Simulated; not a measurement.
# SnPr3, PBE: a self-consistent calculation at fixed positions

Program: an electronic-structure code (development build), plane waves with its own PAW datasets. The cell is strained, with displaced atoms. It was generated, and needn't be a real material.

## Input

Lengths are in Å, energies in eV and positions fractional. Keys for the starting density, mixing and convergence are left out.

```yaml
crystal:
  lattice:
    - [5.14908, 0.000645, 0.002013]
    - [0.000645, 5.147374, -0.003964]
    - [0.002013, -0.003964, 5.159727]
  atoms:
    - { symbol: Sn, position: [0.001474, 0.023091, 0.072028] }
    - { symbol: Pr, position: [0.971743, 0.486518, 0.463834] }
    - { symbol: Pr, position: [0.440338, 0.961888, 0.52642] }
    - { symbol: Pr, position: [0.417563, 0.498511, 0.030731] }
kpoints:
  mp_grid: { grid: [4, 4, 4], shift: [0.5, 0.5, 0.0] }
magnetization:
  spin_polarized: false
scf:
  occupations: { method: fermi_dirac }
  lower_state_search: "off"
hamiltonian:
  pseudopotentials: { kind: paw }
  xc: pbe
basis:
  ecutwfc: 420
```

## Result

- Free energy: -26827.2700 eV per cell, -6706.8175 eV per atom (its zero depends on the PAW datasets)
- Energy extrapolated to zero smearing: -26826.6162 eV per cell
- Valence electrons: 53
- k-points at the start of the run: 32
- Spin: not polarised

Electrons near each atom are the smooth valence density's integral over a sphere (radii in Å: Sn 1.40, Pr 1.40). The spheres may overlap, only waves up to 11 Å⁻¹ are summed, and the values aren't ionic charges.

| Atom | Electrons |
|---|---|
| Sn 1 | 12.25 |
| Pr 2 | 10.47 |
| Pr 3 | 10.44 |
| Pr 4 | 10.46 |

Long-wave Fourier components of the smooth valence density, as its integral over the cell times exp(-iG·r), in electrons:

| h k l | d, Å | Re | Im |
|---|---|---|---|
| 0 0 1 | 5.160 | 1.02 | -7.46 |
| 1 0 0 | 5.149 | 3.76 | -6.65 |
| 0 1 0 | 5.147 | 1.60 | -0.30 |
| 0 1 -1 | 3.647 | 2.72 | -2.38 |
| 1 0 1 | 3.646 | 2.27 | -7.79 |
| 1 0 -1 | 3.643 | 2.34 | 3.51 |
| 0 1 1 | 3.641 | 0.64 | -2.38 |
| 1 1 0 | 3.641 | 2.96 | -3.76 |
| 1 -1 0 | 3.640 | 1.60 | 3.18 |
| 1 -1 1 | 2.977 | 23.6 | 0.78 |
| 1 1 -1 | 2.975 | 21.2 | 10.0 |
| 1 1 1 | 2.974 | 21.6 | 2.19 |
| 1 -1 -1 | 2.972 | 21.5 | 8.88 |
| 0 0 2 | 2.580 | 16.5 | -6.61 |

This state isn't known to be the ground state.
